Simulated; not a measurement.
# CdYb, PBE: a self-consistent calculation at fixed positions

Program: an electronic-structure code (development build), plane waves with its own PAW datasets. The cell is a known structure type with other elements put in, then strained and with its atoms displaced. It was generated, and needn't be a real material.

## Input

Lengths are in Å, energies in eV and positions fractional. Keys for the starting density, mixing and convergence are left out.

```yaml
crystal:
  lattice:
    - [3.982264, 0.006063, -0.010876]
    - [0.006063, 3.990871, 0.008544]
    - [-0.010876, 0.008544, 3.972006]
  atoms:
    - { symbol: Cd, position: [0.557891, 0.493782, 0.46152] }
    - { symbol: Yb, position: [0.994697, 0.974484, 0.989745], spin: 1.0 }
kpoints:
  mp_grid: { grid: [5, 5, 5], shift: [0.5, 0.5, 0.5] }
magnetization:
  spin_polarized: true
scf:
  occupations: { method: cold, width: 0.0502 }
hamiltonian:
  pseudopotentials: { kind: paw }
  xc: pbe
basis:
  ecutwfc: 420
```

## Result

- Free energy: -22049.9726 eV per cell, -11024.9863 eV per atom (its zero depends on the PAW datasets)
- Energy extrapolated to zero smearing: -22049.9719 eV per cell
- Valence electrons: 44
- k-points at the start of the run: 63
- Spin: collinear, with every site's spin moment under 0.01 μB

Electrons near each atom are the smooth valence density's integral over a sphere (radii in Å: Cd 1.40, Yb 1.40). The spheres may overlap, only waves up to 11 Å⁻¹ are summed, and the values aren't ionic charges.

| Atom | Electrons |
|---|---|
| Cd 1 | 18.70 |
| Yb 2 | 21.93 |

Long-wave Fourier components of the smooth valence density, as the integral over the cell of the density times exp(-iG·r), in electrons:

| h k l | d, Å | Re | Im |
|---|---|---|---|
| 0 1 0 | 3.991 | 2.85 | 2.40 |
| 1 0 0 | 3.982 | 4.11 | 6.26 |
| 0 0 1 | 3.972 | 3.50 | -2.57 |
| 1 1 0 | 2.823 | 27.7 | -1.06 |
| 0 1 1 | 2.821 | 27.8 | 7.09 |
| 1 0 -1 | 2.820 | 26.4 | -7.81 |
| 1 -1 0 | 2.815 | 27.5 | -7.04 |
| 0 1 -1 | 2.809 | 28.3 | -1.07 |
| 1 0 1 | 2.804 | 28.4 | -0.02 |
| 1 -1 -1 | 2.304 | 4.91 | 3.85 |
| 1 1 -1 | 2.302 | 4.57 | 7.54 |
| 1 1 1 | 2.300 | 2.58 | 4.40 |
| 1 -1 1 | 2.289 | 3.10 | 0.86 |
| 0 2 0 | 1.995 | 20.5 | 4.49 |

This state isn't known to be the ground state.
